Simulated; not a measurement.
# K2CdSe2O6, PBE: a self-consistent calculation at fixed positions

Program: an electronic-structure code (development build), plane waves with its own PAW datasets. The cell is strained, with displaced atoms. It was generated, and needn't be a real material.

## Input

Lengths are in Å, energies in eV and positions fractional. Keys for the starting density, mixing and convergence are left out.

```yaml
crystal:
  lattice:
    - [5.728256, 0.006149, -0.003967]
    - [-2.858802, 4.969588, 0.010189]
    - [-0.007948, -3.304601, 6.337402]
  atoms:
    - { symbol: K, position: [0.784578, 0.578841, 0.39231] }
    - { symbol: K, position: [0.198112, 0.403474, 0.585538] }
    - { symbol: Cd, position: [0.01108, 0.982635, 0.989932] }
    - { symbol: Se, position: [0.608903, 0.243574, 0.873661] }
    - { symbol: Se, position: [0.397545, 0.747234, 0.114808] }
    - { symbol: O, position: [0.736644, 0.021368, 0.761977] }
    - { symbol: O, position: [0.707494, 0.446739, 0.747878] }
    - { symbol: O, position: [0.274807, 0.99868, 0.763666] }
    - { symbol: O, position: [0.248785, 0.966724, 0.248527] }
    - { symbol: O, position: [0.731898, 0.992446, 0.228467] }
    - { symbol: O, position: [0.240108, 0.509056, 0.241771] }
kpoints:
  mp_grid: { grid: [4, 4, 3], shift: [0.5, 0.0, 0.0] }
magnetization:
  spin_polarized: false
scf:
  occupations: { method: fermi_dirac, width: 0.0991 }
  lower_state_search: "off"
hamiltonian:
  pseudopotentials: { kind: paw }
  xc: pbe
basis:
  ecutwfc: 420
```

## Result

- Free energy: -25671.1236 eV per cell, -2333.7385 eV per atom (its zero depends on the PAW datasets)
- Energy extrapolated to zero smearing: -25671.1236 eV per cell
- Valence electrons: 106
- k-points at the start of the run: 24
- Spin: not polarised

Electrons near each atom are the smooth valence density's integral over a sphere (radii in Å: K 1.40, Cd 1.40, Se 1.40, O 0.95). The spheres may overlap, only waves up to 11 Å⁻¹ are summed, and the values aren't ionic charges.

| Atom | Electrons |
|---|---|
| K 1 | 7.83 |
| K 2 | 7.84 |
| Cd 3 | 18.63 |
| Se 4 | 17.33 |
| Se 5 | 16.39 |
| O 6 | 5.73 |
| O 7 | 5.81 |
| O 8 | 5.83 |
| O 9 | 5.61 |
| O 10 | 5.78 |
| O 11 | 5.63 |

Long-wave Fourier components of the smooth valence density, as its integral over the cell times exp(-iG·r), in electrons:

| h k l | d, Å | Re | Im |
|---|---|---|---|
| 0 0 1 | 6.343 | 28.0 | 1.02 |
| 1 0 0 | 4.808 | -3.42 | -0.75 |
| 0 1 -1 | 4.807 | 1.56 | 0.41 |
| 1 -1 0 | 4.802 | -0.80 | -2.18 |
| 0 1 0 | 4.413 | 16.0 | 0.38 |
| 1 0 -1 | 4.403 | 12.7 | 0.97 |
| 1 -1 1 | 4.393 | 18.4 | -1.97 |
| 1 -1 -1 | 3.438 | -14.6 | -0.68 |
| 1 0 1 | 3.437 | -14.3 | -1.96 |
| 0 1 -2 | 3.432 | -15.6 | 0.43 |
| 0 0 2 | 3.171 | -8.61 | 1.91 |
| 0 1 1 | 3.027 | 42.6 | 4.89 |
| 1 0 -2 | 3.021 | 36.8 | -4.26 |
| 1 -1 2 | 3.015 | 44.4 | 1.11 |

This state isn't known to be the ground state.
